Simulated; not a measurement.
# Cr4N4, PBE: a self-consistent calculation at fixed positions

Program: an electronic-structure code (development build), plane waves with its own PAW datasets. The cell is strained, with displaced atoms. It was generated, and needn't be a real material.

## Input

Lengths are in Å, energies in eV and positions fractional. Keys for the starting density, mixing and convergence are left out.

```yaml
crystal:
  lattice:
    - [-4.140473, -0.047207, -0.029973]
    - [0.029973, -0.03899, 4.022327]
    - [2.13243, 4.12464, 1.98716]
  atoms:
    - { symbol: Cr, position: [0.976007, 0.989072, 0.003595] }
    - { symbol: Cr, position: [0.471667, 0.492664, 0.986636] }
    - { symbol: Cr, position: [0.735107, 0.766415, 0.474515] }
    - { symbol: Cr, position: [0.241559, 0.254786, 0.509341] }
    - { symbol: "N", position: [0.762387, 0.239972, 0.52819] }
    - { symbol: "N", position: [0.297502, 0.731067, 0.527433] }
    - { symbol: "N", position: [0.959166, 0.507828, 0.957953] }
    - { symbol: "N", position: [0.459424, 0.987686, 0.0002] }
kpoints:
  mp_grid: { grid: [5, 5, 5], shift: [0.0, 0.5, 0.0] }
magnetization:
  spin_polarized: false
scf:
  occupations: { method: fermi_dirac }
  lower_state_search: "off"
hamiltonian:
  pseudopotentials: { kind: paw }
  xc: pbe
basis:
  ecutwfc: 420
```

## Result

- Free energy: -15048.5839 eV per cell, -1881.0730 eV per atom (its zero depends on the PAW datasets)
- Energy extrapolated to zero smearing: -15048.3935 eV per cell
- Valence electrons: 76
- k-points at the start of the run: 63
- Spin: not polarised

Electrons near each atom are the smooth valence density's integral over a sphere (radii in Å: Cr 1.40, N 1.02). The spheres may overlap, only waves up to 11 Å⁻¹ are summed, and the values aren't ionic charges.

| Atom | Electrons |
|---|---|
| Cr 1 | 14.28 |
| Cr 2 | 14.32 |
| Cr 3 | 14.46 |
| Cr 4 | 14.16 |
| N 5 | 5.03 |
| N 6 | 5.08 |
| N 7 | 5.01 |
| N 8 | 5.08 |

Long-wave Fourier components of the smooth valence density, as its integral over the cell times exp(-iG·r), in electrons:

| h k l | d, Å | Re | Im |
|---|---|---|---|
| 0 0 1 | 4.119 | 0.10 | 2.06 |
| 1 0 -1 | 3.733 | -0.99 | -0.24 |
| 1 0 0 | 3.665 | -1.21 | -0.14 |
| 0 1 0 | 3.642 | 0.52 | 0.65 |
| 0 1 1 | 3.587 | 1.91 | -1.46 |
| 1 -1 -1 | 2.906 | 0.00 | -1.68 |
| 1 1 0 | 2.863 | -0.24 | 1.50 |
| 1 1 -1 | 2.384 | 20.4 | 1.13 |
| 1 -1 -2 | 2.377 | 20.5 | 1.05 |
| 1 -1 0 | 2.372 | 20.7 | 4.10 |
| 1 1 1 | 2.319 | 20.3 | 4.10 |
| 1 0 -2 | 2.313 | 2.28 | -0.15 |
| 0 1 -1 | 2.289 | -1.99 | 2.29 |
| 1 0 1 | 2.264 | 2.41 | -0.33 |

This state isn't known to be the ground state.
